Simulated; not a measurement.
# Gd3S3I3, PBE: a self-consistent calculation at fixed positions

Program: an electronic-structure code (development build), plane waves with its own PAW datasets. The cell is strained, with displaced atoms. It was generated, and needn't be a real material.

## Input

Lengths are in Å, energies in eV and positions fractional. Keys for the starting density, mixing and convergence are left out.

```yaml
crystal:
  lattice:
    - [5.38754, 9.321633, -0.01638]
    - [-5.355588, 9.303185, -0.018322]
    - [0.000756, -0.007798, 4.182443]
  atoms:
    - { symbol: Gd, position: [0.794054, 0.361628, 0.534781], spin: 7.0 }
    - { symbol: Gd, position: [0.406742, 0.797597, 0.421266], spin: 7.0 }
    - { symbol: Gd, position: [0.81413, 0.829647, 0.467861], spin: 7.0 }
    - { symbol: S, position: [0.206067, 0.142872, 0.477358] }
    - { symbol: S, position: [0.200415, 0.608706, 0.507971] }
    - { symbol: S, position: [0.643758, 0.189438, 0.553592] }
    - { symbol: I, position: [0.500191, 0.976945, 0.008544] }
    - { symbol: I, position: [0.000822, 0.501298, 0.936029] }
    - { symbol: I, position: [0.488329, 0.509689, 0.952173] }
kpoints:
  mp_grid: { grid: [2, 2, 4], shift: [0.0, 0.5, 0.0] }
magnetization:
  spin_polarized: true
scf:
  occupations: { method: fermi_dirac, width: 0.0421 }
hamiltonian:
  pseudopotentials: { kind: paw }
  xc: pbe
basis:
  ecutwfc: 420
```

## Result

- Free energy: -53243.3255 eV per cell, -5915.9251 eV per atom (its zero depends on the PAW datasets)
- Energy extrapolated to zero smearing: -53243.2676 eV per cell
- Valence electrons: 123
- k-points at the start of the run: 8
- Spin: collinear
- Total spin moment of the cell: about 19.6 μB

Electrons near each atom are the smooth valence density's integral over a sphere (radii in Å: Gd 1.40, S 1.32, I 1.40). The spheres may overlap, only waves up to 11 Å⁻¹ are summed, and the values aren't ionic charges. The spin moments are the program's own, from other spheres that don't overlap.

| Atom | Electrons | Spin moment, μB |
|---|---|---|
| Gd 1 | 15.50 | 6.83 |
| Gd 2 | 15.53 | 6.83 |
| Gd 3 | 15.49 | 6.84 |
| S 4 | 4.95 | -0.49 |
| S 5 | 4.93 | -0.62 |
| S 6 | 5.02 | -0.24 |
| I 7 | 15.01 | -0.06 |
| I 8 | 14.96 | -0.06 |
| I 9 | 14.98 | -0.07 |

Long-wave Fourier components of the smooth valence density, as the integral over the cell of the density times exp(-iG·r), in electrons:

| h k l | d, Å | Re | Im |
|---|---|---|---|
| 1 0 0 | 9.320 | -18.9 | 14.3 |
| 1 1 0 | 9.312 | -10.6 | -12.9 |
| 0 1 0 | 9.292 | -12.8 | 14.9 |
| 2 1 0 | 5.383 | -30.1 | 11.7 |
| 1 -1 0 | 5.372 | -28.3 | 7.82 |
| 1 2 0 | 5.367 | -31.7 | -8.00 |
| 2 0 0 | 4.660 | 15.9 | 22.0 |
| 2 2 0 | 4.656 | 13.1 | -18.5 |
| 0 2 0 | 4.646 | 15.3 | 22.8 |
| 0 0 1 | 4.182 | -12.1 | 3.05 |
| 1 1 -1 | 3.821 | -11.6 | 3.97 |
| 1 0 -1 | 3.818 | -6.76 | -18.7 |
| 0 1 -1 | 3.817 | -23.0 | 8.20 |
| 1 0 1 | 3.814 | -16.0 | -7.36 |

This state isn't known to be the ground state.
